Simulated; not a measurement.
# Mn2Ti2Br6, a composed functional: a self-consistent calculation at fixed positions

Program: an electronic-structure code (development build), plane waves with its own PAW datasets. The cell is a known structure type with other elements put in, at an estimated volume. It was generated, and needn't be a real material.

## Input

Lengths are in Å, energies in eV and positions fractional. Keys for the starting density, mixing and convergence are left out.

```yaml
crystal:
  lattice:
    - [6.855217, 0.0, 0.0]
    - [-3.427609, 5.936795, 0.0]
    - [0.0, -3.957859, 6.352676]
  atoms:
    - { symbol: Mn, position: [0.3602, 0.7204, 0.0806] }
    - { symbol: Mn, position: [0.6398, 0.2796, 0.9194] }
    - { symbol: Ti, position: [0.1478, 0.2956, 0.4434] }
    - { symbol: Ti, position: [0.8522, 0.7044, 0.5566] }
    - { symbol: Br, position: [0.5626, 0.5144, 0.7278] }
    - { symbol: Br, position: [0.2134, 0.776, 0.7278] }
    - { symbol: Br, position: [0.9518, 0.1652, 0.7278] }
    - { symbol: Br, position: [0.4374, 0.4856, 0.2722] }
    - { symbol: Br, position: [0.7866, 0.224, 0.2722] }
    - { symbol: Br, position: [0.0482, 0.8348, 0.2722] }
kpoints:
  mp_grid: { grid: [3, 4, 3], shift: [0.5, 0.0, 0.0] }
magnetization:
  spin_polarized: false
scf:
  occupations: { method: fermi_dirac }
  lower_state_search: "off"
hamiltonian:
  pseudopotentials: { kind: paw }
  xc: { exchange: rpw86, correlation: pbe }
basis:
  ecutwfc: 420
```

## Result

- Free energy: -29793.3321 eV per cell, -2979.3332 eV per atom (its zero depends on the PAW datasets)
- Energy extrapolated to zero smearing: -29792.8422 eV per cell
- Valence electrons: 96
- k-points at the start of the run: 19
- Spin: not polarised

Electrons near each atom are the smooth valence density's integral over a sphere (radii in Å: Mn 1.40, Ti 1.40, Br 1.40). The spheres may overlap, only waves up to 11 Å⁻¹ are summed, and the values aren't ionic charges.

| Atom | Electrons |
|---|---|
| Mn 1 | 13.88 |
| Mn 2 | 13.88 |
| Ti 3 | 10.88 |
| Ti 4 | 10.88 |
| Br 5 | 6.13 |
| Br 6 | 6.13 |
| Br 7 | 6.13 |
| Br 8 | 6.13 |
| Br 9 | 6.13 |
| Br 10 | 6.13 |

Long-wave Fourier components of the smooth valence density, as its integral over the cell times exp(-iG·r), in electrons:

| h k l | d, Å | Re | Im |
|---|---|---|---|
| 0 0 1 | 6.353 | -0.55 | 0.00 |
| 1 0 0 | 5.668 | -2.09 | 0.00 |
| 0 1 -1 | 5.668 | -2.09 | 0.00 |
| 1 -1 0 | 5.668 | -2.09 | 0.00 |
| 0 1 0 | 5.039 | -13.5 | 0.00 |
| 1 0 -1 | 5.039 | -13.5 | 0.00 |
| 1 -1 1 | 5.039 | -13.5 | 0.00 |
| 0 1 -2 | 3.716 | -33.8 | 0.00 |
| 1 0 1 | 3.716 | -33.8 | 0.00 |
| 1 -1 -1 | 3.716 | -33.8 | 0.00 |
| 2 -1 0 | 3.428 | 28.4 | 0.00 |
| 1 1 -1 | 3.428 | 28.4 | 0.00 |
| 1 -2 1 | 3.428 | 28.4 | 0.00 |
| 0 1 1 | 3.207 | 4.64 | 0.00 |

This state isn't known to be the ground state.
